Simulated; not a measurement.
# U2P4, PBE: a self-consistent calculation at fixed positions

Program: an electronic-structure code (development build), plane waves with its own PAW datasets. The cell matches entry 1538159 of the Crystallography Open Database, at 1.027 times its volume per atom.

## Input

Lengths are in Å, energies in eV and positions fractional. Keys for the starting density, mixing and convergence are left out.

```yaml
crystal:
  lattice:
    - [3.83391825, 0.0, 0.0]
    - [0.0, 3.83391825, 0.0]
    - [0.0, 0.0, 7.83128248]
  atoms:
    - { symbol: U, position: [0.0, 0.5, 0.28] }
    - { symbol: U, position: [0.5, 0.0, 0.72] }
    - { symbol: P, position: [0.0, 0.5, 0.644] }
    - { symbol: P, position: [0.5, 0.0, 0.356] }
    - { symbol: P, position: [0.0, 0.0, 0.0] }
    - { symbol: P, position: [0.5, 0.5, 0.0] }
kpoints:
  mp_grid: { grid: [5, 5, 3], shift: [0.5, 0.5, 0.0] }
magnetization:
  spin_polarized: true
scf:
  occupations: { method: fermi_dirac, width: 0.04 }
hamiltonian:
  pseudopotentials: { kind: paw }
  xc: pbe
basis:
  ecutwfc: 420
```

## Result

- Free energy: -31208.7248 eV per cell, -5201.4541 eV per atom (its zero depends on the PAW datasets)
- Energy extrapolated to zero smearing: -31208.7044 eV per cell
- Valence electrons: 48
- k-points at the start of the run: 12
- Spin: collinear
- Total spin moment of the cell: about 2.5 μB

Electrons near each atom are the smooth valence density's integral over a sphere (radii in Å: U 1.40, P 1.39). The spheres may overlap, only waves up to 11 Å⁻¹ are summed, and the values aren't ionic charges. The spin moments are the program's own, from other spheres that don't overlap.

| Atom | Electrons | Spin moment, μB |
|---|---|---|
| U 1 | 10.95 | 1.14 |
| U 2 | 10.95 | 1.14 |
| P 3 | 4.71 | -0.07 |
| P 4 | 4.71 | -0.07 |
| P 5 | 4.49 | -0.03 |
| P 6 | 4.49 | -0.03 |

Long-wave Fourier components of the smooth valence density, as the integral over the cell of the density times exp(-iG·r), in electrons:

| h k l | d, Å | Re | Im |
|---|---|---|---|
| 0 0 1 | 7.831 | -1.25 | 0.00 |
| 0 0 2 | 3.916 | -10.5 | 0.00 |
| 0 1 1 | 3.443 | 0.00 | 9.42 |
| 0 1 -1 | 3.443 | 0.00 | -9.42 |
| 1 0 1 | 3.443 | 0.00 | -9.42 |
| 1 0 -1 | 3.443 | 0.00 | 9.42 |
| 0 1 2 | 2.739 | 0.00 | -0.48 |
| 0 1 -2 | 2.739 | 0.00 | 0.48 |
| 1 0 2 | 2.739 | 0.00 | 0.48 |
| 1 0 -2 | 2.739 | 0.00 | -0.48 |
| 1 1 0 | 2.711 | -8.93 | 0.00 |
| 1 -1 0 | 2.711 | -8.93 | 0.00 |
| 0 0 3 | 2.610 | 9.00 | 0.00 |
| 1 1 1 | 2.562 | 5.21 | 0.00 |

This state isn't known to be the ground state. An open f shell has many self-consistent states, and a run often ends in a higher one.
